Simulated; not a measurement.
# Co3B2Ce, PBEsol +U: a self-consistent calculation at fixed positions

Program: an electronic-structure code (development build), plane waves with its own PAW datasets. The cell matches entry 1510931 of the Crystallography Open Database, at 1.045 times its volume per atom.

## Input

Lengths are in Å, energies in eV and positions fractional. Keys for the starting density, mixing and convergence are left out.

```yaml
crystal:
  lattice:
    - [5.13625357, 0.0, 0.0]
    - [-2.56812678, 4.44812143, 0.0]
    - [0.0, 0.0, 3.08317296]
  atoms:
    - { symbol: Co, position: [0.5, 0.0, 0.5] }
    - { symbol: Co, position: [0.5, 0.5, 0.5] }
    - { symbol: Co, position: [0.0, 0.5, 0.5] }
    - { symbol: B, position: [0.3333, 0.6667, 0.0] }
    - { symbol: B, position: [0.6666, 0.3333, 0.0] }
    - { symbol: Ce, position: [0.0, 0.0, 0.0] }
kpoints:
  mp_grid: { grid: [4, 4, 6], shift: [0.0, 0.0, 0.0] }
magnetization:
  spin_polarized: false
scf:
  occupations: { method: fermi_dirac }
hamiltonian:
  pseudopotentials: { kind: paw }
  xc: pbesol
  hubbard:
    projectors: all-electron-ortho-atomic
    sites:
      - { species: Ce, l: f, u_eff: 5.73 }
      - { species: Co, l: d, u_eff: 3.01 }
basis:
  ecutwfc: 420
```

## Result

- Free energy: -22062.3220 eV per cell, -3677.0537 eV per atom (its zero depends on the PAW datasets)
- Energy extrapolated to zero smearing: -22062.2568 eV per cell
- Valence electrons: 69
- k-points at the start of the run: 28
- Spin: not polarised

Electrons near each atom are the smooth valence density's integral over a sphere (radii in Å: Co 1.39, B 1.15, Ce 1.40). The spheres may overlap, only waves up to 11 Å⁻¹ are summed, and the values aren't ionic charges.

| Atom | Electrons |
|---|---|
| Co 1 | 17.24 |
| Co 2 | 17.24 |
| Co 3 | 17.24 |
| B 4 | 2.82 |
| B 5 | 2.82 |
| Ce 6 | 9.37 |

Eigenvalues of the Hubbard occupation matrices (for one spin):

- Co 1 3d: 0.69 0.74 0.76 0.87 0.89
- Co 2 3d: 0.69 0.74 0.76 0.87 0.89
- Co 3 3d: 0.69 0.74 0.76 0.87 0.89
- Ce 6 4f: 0.02 0.03 0.03 0.04 0.04 0.05 0.15

Long-wave Fourier components of the smooth valence density, as its integral over the cell times exp(-iG·r), in electrons:

| h k l | d, Å | Re | Im |
|---|---|---|---|
| 1 0 0 | 4.448 | -9.36 | 0.00 |
| 1 -1 0 | 4.448 | -9.36 | 0.00 |
| 0 1 0 | 4.448 | -9.36 | 0.00 |
| 0 0 1 | 3.083 | -31.0 | 0.00 |
| 2 -1 0 | 2.568 | -6.47 | 0.00 |
| 1 1 0 | 2.568 | -6.47 | 0.00 |
| 1 -2 0 | 2.568 | -6.47 | 0.00 |
| 1 0 1 | 2.534 | 13.5 | 0.00 |
| 1 0 -1 | 2.534 | 13.5 | 0.00 |
| 1 -1 1 | 2.534 | 13.5 | 0.00 |
| 1 -1 -1 | 2.534 | 13.5 | 0.00 |
| 0 1 1 | 2.534 | 13.5 | 0.00 |
| 0 1 -1 | 2.534 | 13.5 | 0.00 |
| 2 0 0 | 2.224 | 32.7 | 0.00 |

This state isn't known to be the ground state.
